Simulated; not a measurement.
# Zn4Ca8N4, r2SCAN: a self-consistent calculation at fixed positions

Program: an electronic-structure code (development build), plane waves with its own PAW datasets. The cell is a known structure type with other elements put in, then strained and with its atoms displaced. It was generated, and needn't be a real material.

## Input

Lengths are in Å, energies in eV and positions fractional. Keys for the starting density, mixing and convergence are left out.

```yaml
crystal:
  lattice:
    - [-0.078195, 5.350705, 5.393109]
    - [5.55418, -0.113011, 5.427925]
    - [5.343653, 5.174994, 0.097516]
  atoms:
    - { symbol: Zn, position: [0.019892, 0.939108, 0.05695] }
    - { symbol: Zn, position: [0.508514, 0.053031, 0.968819] }
    - { symbol: Zn, position: [0.972986, 0.979031, 0.521459] }
    - { symbol: Zn, position: [0.951389, 0.523761, 0.001481] }
    - { symbol: Ca, position: [0.19345, 0.245078, 0.302262] }
    - { symbol: Ca, position: [0.245619, 0.745666, 0.775012] }
    - { symbol: Ca, position: [0.263788, 0.239787, 0.735586] }
    - { symbol: Ca, position: [0.813501, 0.208784, 0.731949] }
    - { symbol: Ca, position: [0.774994, 0.218042, 0.212894] }
    - { symbol: Ca, position: [0.699984, 0.801568, 0.73574] }
    - { symbol: Ca, position: [0.300146, 0.697492, 0.24162] }
    - { symbol: Ca, position: [0.739799, 0.768869, 0.221968] }
    - { symbol: "N", position: [0.485848, 0.473229, 0.46598] }
    - { symbol: "N", position: [0.968466, 0.543097, 0.508847] }
    - { symbol: "N", position: [0.446848, 0.526008, 0.989877] }
    - { symbol: "N", position: [0.471086, 0.943802, 0.544485] }
kpoints:
  mp_grid: { grid: [3, 3, 3], shift: [0.5, 0.0, 0.5] }
magnetization:
  spin_polarized: false
scf:
  occupations: { method: fermi_dirac }
  lower_state_search: "off"
hamiltonian:
  pseudopotentials: { kind: paw }
  xc: r2scan
basis:
  ecutwfc: 500
```

## Result

- Free energy: -29410.2931 eV per cell, -1838.1433 eV per atom (its zero depends on the PAW datasets)
- Energy extrapolated to zero smearing: -29410.1851 eV per cell
- Valence electrons: 148
- k-points at the start of the run: 14
- Spin: not polarised

Electrons near each atom are the smooth valence density's integral over a sphere (radii in Å: Zn 1.40, Ca 1.40, N 1.02). The spheres may overlap, only waves up to 11 Å⁻¹ are summed, and the values aren't ionic charges.

| Atom | Electrons |
|---|---|
| Zn 1 | 11.46 |
| Zn 2 | 11.36 |
| Zn 3 | 11.44 |
| Zn 4 | 11.30 |
| Ca 5 | 8.47 |
| Ca 6 | 8.77 |
| Ca 7 | 8.54 |
| Ca 8 | 8.63 |
| Ca 9 | 8.57 |
| Ca 10 | 8.70 |
| Ca 11 | 8.74 |
| Ca 12 | 8.62 |
| N 13 | 4.53 |
| N 14 | 4.48 |
| N 15 | 4.55 |
| N 16 | 4.60 |

Long-wave Fourier components of the smooth valence density, as its integral over the cell times exp(-iG·r), in electrons:

| h k l | d, Å | Re | Im |
|---|---|---|---|
| 0 1 0 | 6.355 | 16.3 | 6.14 |
| 1 0 0 | 6.305 | 13.0 | 2.20 |
| 1 1 1 | 6.184 | -7.91 | -2.62 |
| 0 0 1 | 6.036 | 11.6 | 1.18 |
| 0 1 1 | 5.481 | -0.42 | 10.4 |
| 1 1 0 | 5.360 | 1.17 | 5.65 |
| 1 0 1 | 5.313 | -0.42 | -2.83 |
| 1 -1 0 | 3.921 | 1.66 | 6.46 |
| 1 2 1 | 3.881 | -0.30 | 10.6 |
| 2 1 1 | 3.798 | 0.85 | -4.47 |
| 1 0 -1 | 3.785 | -2.02 | 7.06 |
| 0 1 -1 | 3.750 | -2.72 | -2.21 |
| 1 1 2 | 3.717 | -1.79 | -1.06 |
| 0 2 1 | 3.359 | 4.94 | -7.40 |

This state isn't known to be the ground state.
